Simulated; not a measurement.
# Au, PBE: a self-consistent calculation at fixed positions

Program: an electronic-structure code (development build), plane waves with its own PAW datasets. The cell is a known structure type with other elements put in, then strained and with its atoms displaced. It was generated, and needn't be a real material.

## Input

Lengths are in Å, energies in eV and positions fractional. Keys for the starting density, mixing and convergence are left out.

```yaml
crystal:
  lattice:
    - [-1.767085, 1.734323, 1.700563]
    - [1.791809, -1.749053, 1.740016]
    - [1.706754, 1.688722, -1.715292]
  atoms:
    - { symbol: Au, position: [0.049602, 0.028959, 0.029574] }
kpoints:
  mp_grid: { grid: [7, 7, 7], shift: [0.0, 0.5, 0.0] }
magnetization:
  spin_polarized: false
scf:
  occupations: { method: fermi_dirac }
  lower_state_search: "off"
hamiltonian:
  pseudopotentials: { kind: paw }
  xc: pbe
basis:
  ecutwfc: 420
```

## Result

- Free energy: -13149.1915 eV per cell, -13149.1915 eV per atom (its zero depends on the PAW datasets)
- Energy extrapolated to zero smearing: -13149.1847 eV per cell
- Valence electrons: 19
- k-points at the start of the run: 172
- Spin: not polarised

Electrons near each atom are the smooth valence density's integral over a sphere (radii in Å: Au 1.40). The spheres may overlap, only waves up to 11 Å⁻¹ are summed, and the values aren't ionic charges.

| Atom | Electrons |
|---|---|
| Au 1 | 17.64 |

Long-wave Fourier components of the smooth valence density, as its integral over the cell times exp(-iG·r), in electrons:

| h k l | d, Å | Re | Im |
|---|---|---|---|
| 1 -1 0 | 2.489 | 9.56 | -1.25 |
| 0 1 0 | 2.470 | 9.41 | -1.73 |
| 0 1 -1 | 2.436 | 9.40 | 0.04 |
| 1 0 -1 | 2.435 | 9.31 | -1.18 |
| 1 0 0 | 2.416 | 8.86 | -2.85 |
| 0 0 1 | 2.404 | 9.09 | -1.71 |
| 1 -1 -1 | 1.748 | 5.50 | 0.31 |
| 1 1 -1 | 1.720 | 5.07 | -1.61 |
| 1 -1 1 | 1.711 | 5.00 | -1.63 |
| 1 -2 0 | 1.444 | 3.39 | 0.18 |
| 1 -2 1 | 1.427 | 3.24 | -0.43 |
| 2 -1 -1 | 1.426 | 3.16 | -0.83 |
| 0 2 -1 | 1.426 | 3.22 | -0.58 |
| 2 -1 0 | 1.412 | 2.87 | -1.35 |

This state isn't known to be the ground state.
